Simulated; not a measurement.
# O4Zr2, PBE: a self-consistent calculation at fixed positions

Program: an electronic-structure code (development build), plane waves with its own PAW datasets. The cell is strained, with displaced atoms. It was generated, and needn't be a real material.

## Input

Lengths are in Å, energies in eV and positions fractional. Keys for the starting density, mixing and convergence are left out.

```yaml
crystal:
  lattice:
    - [3.55661002, 0.00436583, -0.00567454]
    - [0.00436583, 3.61565191, -0.01558693]
    - [-0.00818694, -0.02248803, 5.15186453]
  atoms:
    - { symbol: O, position: [0.02144718, 0.50150514, 0.06113175] }
    - { symbol: O, position: [0.00367591, 0.47468135, 0.56367616] }
    - { symbol: O, position: [0.49282305, 0.03217755, 0.44931246] }
    - { symbol: O, position: [0.50643574, 0.00550378, 0.94262943] }
    - { symbol: Zr, position: [0.98251358, 0.98398528, 0.99629657] }
    - { symbol: Zr, position: [0.50130306, 0.46955564, 0.50357048] }
kpoints:
  mp_grid: { grid: [5, 5, 4], shift: [0.5, 0.0, 0.5] }
magnetization:
  spin_polarized: false
scf:
  occupations: { method: fermi_dirac }
  lower_state_search: "off"
hamiltonian:
  pseudopotentials: { kind: paw }
  xc: pbe
basis:
  ecutwfc: 420
```

## Result

- Free energy: -10637.5059 eV per cell, -1772.9176 eV per atom (its zero depends on the PAW datasets)
- Energy extrapolated to zero smearing: -10637.5059 eV per cell
- Valence electrons: 48
- k-points at the start of the run: 50
- Spin: not polarised

Electrons near each atom are the smooth valence density's integral over a sphere (radii in Å: O 0.95, Zr 1.40). The spheres may overlap, only waves up to 11 Å⁻¹ are summed, and the values aren't ionic charges.

| Atom | Electrons |
|---|---|
| O 1 | 5.98 |
| O 2 | 6.03 |
| O 3 | 6.13 |
| O 4 | 6.06 |
| Zr 5 | 11.98 |
| Zr 6 | 12.43 |

Long-wave Fourier components of the smooth valence density, as its integral over the cell times exp(-iG·r), in electrons:

| h k l | d, Å | Re | Im |
|---|---|---|---|
| 0 0 1 | 5.152 | -0.06 | 0.72 |
| 0 1 0 | 3.615 | -0.02 | -2.58 |
| 1 0 0 | 3.557 | -0.10 | 0.02 |
| 0 1 -1 | 2.972 | 11.6 | 2.98 |
| 0 1 1 | 2.947 | 11.6 | 3.30 |
| 1 0 -1 | 2.931 | 12.0 | 0.58 |
| 1 0 1 | 2.922 | 11.2 | 0.40 |
| 0 0 2 | 2.576 | 22.5 | -0.65 |
| 1 1 0 | 2.538 | -6.64 | 2.87 |
| 1 -1 0 | 2.532 | -6.47 | -0.64 |
| 1 1 -1 | 2.285 | -0.48 | 0.80 |
| 1 -1 1 | 2.276 | -0.43 | 1.50 |
| 1 1 1 | 2.270 | 0.41 | 0.73 |
| 1 -1 -1 | 2.269 | 0.34 | 1.56 |

This state isn't known to be the ground state.
